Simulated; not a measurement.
# Ba3Mn2O8, PBE: a self-consistent calculation at fixed positions

Program: an electronic-structure code (development build), plane waves with its own PAW datasets. The cell matches entry 2008132 of the Crystallography Open Database, at 0.992 times its volume per atom.

## Input

Lengths are in Å, energies in eV and positions fractional. Keys for the starting density, mixing and convergence are left out.

```yaml
crystal:
  lattice:
    - [5.694973, 0.0, 0.0]
    - [-2.847487, 4.932003, 0.0]
    - [-2.847487, 1.644004, 7.12823]
  atoms:
    - { symbol: Ba, position: [0.0, 0.0, 0.0] }
    - { symbol: Mn, position: [0.40708, 0.59292, 0.22124] }
    - { symbol: Mn, position: [0.59292, 0.40708, 0.77876] }
    - { symbol: Ba, position: [0.20692, 0.79308, 0.62076] }
    - { symbol: Ba, position: [0.79308, 0.20692, 0.37924] }
    - { symbol: O, position: [0.72713, 0.75812, 0.69614] }
    - { symbol: O, position: [0.24188, 0.27287, 0.69614] }
    - { symbol: O, position: [0.72713, 0.27287, 0.69614] }
    - { symbol: O, position: [0.75812, 0.72713, 0.30386] }
    - { symbol: O, position: [0.27287, 0.24188, 0.30386] }
    - { symbol: O, position: [0.27287, 0.72713, 0.30386] }
    - { symbol: O, position: [0.32914, 0.67086, 0.98742] }
    - { symbol: O, position: [0.67086, 0.32914, 0.01258] }
kpoints:
  mp_grid: { grid: [4, 4, 3], shift: [0.5, 0.5, 0.5] }
magnetization:
  spin_polarized: false
scf:
  occupations: { method: fermi_dirac }
  lower_state_search: "off"
hamiltonian:
  pseudopotentials: { kind: paw }
  xc: pbe
basis:
  ecutwfc: 420
```

## Result

- Free energy: -30195.3475 eV per cell, -2322.7190 eV per atom (its zero depends on the PAW datasets)
- Energy extrapolated to zero smearing: -30195.1205 eV per cell
- Valence electrons: 108
- k-points at the start of the run: 16
- Spin: not polarised

Electrons near each atom are the smooth valence density's integral over a sphere (radii in Å: Ba 1.40, Mn 1.40, O 0.95). The spheres may overlap, only waves up to 11 Å⁻¹ are summed, and the values aren't ionic charges.

| Atom | Electrons |
|---|---|
| Ba 1 | 7.36 |
| Mn 2 | 17.33 |
| Mn 3 | 17.33 |
| Ba 4 | 7.39 |
| Ba 5 | 7.39 |
| O 6 | 5.68 |
| O 7 | 5.68 |
| O 8 | 5.68 |
| O 9 | 5.68 |
| O 10 | 5.68 |
| O 11 | 5.68 |
| O 12 | 5.68 |
| O 13 | 5.68 |

Long-wave Fourier components of the smooth valence density, as its integral over the cell times exp(-iG·r), in electrons:

| h k l | d, Å | Re | Im |
|---|---|---|---|
| 0 0 1 | 7.128 | 1.34 | 0.00 |
| 0 1 0 | 4.806 | -19.1 | 0.00 |
| 1 0 0 | 4.806 | -19.1 | 0.00 |
| 1 -1 -1 | 4.806 | -19.1 | 0.00 |
| 0 1 1 | 4.479 | 10.4 | 0.00 |
| 1 0 -1 | 4.479 | 10.4 | 0.00 |
| 1 -1 0 | 4.479 | 10.4 | 0.00 |
| 0 1 -1 | 3.625 | -19.1 | 0.00 |
| 1 0 1 | 3.625 | -19.1 | 0.00 |
| 1 -1 -2 | 3.625 | -19.1 | 0.00 |
| 0 0 2 | 3.564 | -29.3 | 0.00 |
| 0 1 2 | 3.231 | 22.5 | 0.00 |
| 1 0 -2 | 3.231 | 22.5 | 0.00 |
| 1 -1 1 | 3.231 | 22.5 | 0.00 |

This state isn't known to be the ground state.
